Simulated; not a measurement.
# Mn2Sb2S4Br2, a composed functional: a self-consistent calculation at fixed positions

Program: an electronic-structure code (development build), plane waves with its own PAW datasets. The cell is a slab in vacuum. It was generated, and needn't be a real material.

## Input

Lengths are in Å, energies in eV and positions fractional. Keys for the starting density, mixing and convergence are left out.

```yaml
crystal:
  lattice:
    - [6.456407, 0.0, 0.0]
    - [-1.20364, -10.112894, 0.0]
    - [0.0, 0.0, 19.83624577]
  atoms:
    - { symbol: Mn, position: [0.899338, 0.615122, 0.54246236] }
    - { symbol: Sb, position: [0.560631, 0.238876, 0.48580542] }
    - { symbol: Sb, position: [0.397024, 0.842655, 0.44282032] }
    - { symbol: S, position: [0.703169, 0.368536, 0.5714915] }
    - { symbol: S, position: [0.056922, 0.841045, 0.51464008] }
    - { symbol: Br, position: [0.71992, 0.58115, 0.4285085] }
    - { symbol: Br, position: [0.198491, 0.482927, 0.50618043] }
    - { symbol: S, position: [0.617297, 0.03819, 0.52718645] }
    - { symbol: S, position: [0.168008, 0.18088, 0.55871272] }
    - { symbol: Mn, position: [0.969224, 0.035969, 0.45847001] }
kpoints:
  mp_grid: { grid: [3, 2, 1], shift: [0.0, 0.5, 0.0] }
magnetization:
  spin_polarized: false
scf:
  occupations: { method: fermi_dirac }
  lower_state_search: "off"
hamiltonian:
  pseudopotentials: { kind: paw }
  xc:
    exchange: { pbe: { weight: 1.0, kappa: 0.641, mu: 0.1938 } }
    correlation: pbe
efield:
  axis: 3
  dipole_correction: true
basis:
  ecutwfc: 420
```

## Result

- Free energy: -29802.2713 eV per cell, -2980.2271 eV per atom (its zero depends on the PAW datasets)
- Energy extrapolated to zero smearing: -29801.9039 eV per cell
- Valence electrons: 98
- k-points at the start of the run: 3
- Spin: not polarised

Electrons near each atom are the smooth valence density's integral over a sphere (radii in Å: Mn 1.40, Sb 1.40, S 1.32, Br 1.40). The spheres may overlap, only waves up to 11 Å⁻¹ are summed, and the values aren't ionic charges.

| Atom | Electrons |
|---|---|
| Mn 1 | 13.94 |
| Sb 2 | 13.20 |
| Sb 3 | 12.79 |
| S 4 | 5.24 |
| S 5 | 5.17 |
| Br 6 | 5.97 |
| Br 7 | 5.92 |
| S 8 | 5.26 |
| S 9 | 4.90 |
| Mn 10 | 13.90 |

Long-wave Fourier components of the smooth valence density, as its integral over the cell times exp(-iG·r), in electrons:

| h k l | d, Å | Re | Im |
|---|---|---|---|
| 0 0 1 | 19.836 | -92.6 | -2.83 |
| 0 1 0 | 10.113 | 6.72 | 0.54 |
| 0 0 2 | 9.918 | 78.1 | 5.10 |
| 0 1 1 | 9.010 | -2.36 | -6.56 |
| 0 1 -1 | 9.010 | -11.2 | 6.29 |
| 0 1 2 | 7.081 | -0.27 | 11.1 |
| 0 1 -2 | 7.081 | 13.9 | -13.2 |
| 0 0 3 | 6.612 | -57.8 | -6.48 |
| 1 0 0 | 6.411 | 4.59 | 9.73 |
| 1 0 1 | 6.100 | -6.57 | -4.33 |
| 1 0 -1 | 6.100 | -2.71 | -13.6 |
| 1 -1 0 | 5.730 | -6.48 | -19.7 |
| 0 1 3 | 5.534 | 0.53 | -13.8 |
| 0 1 -3 | 5.534 | -13.5 | 19.3 |

This state isn't known to be the ground state.
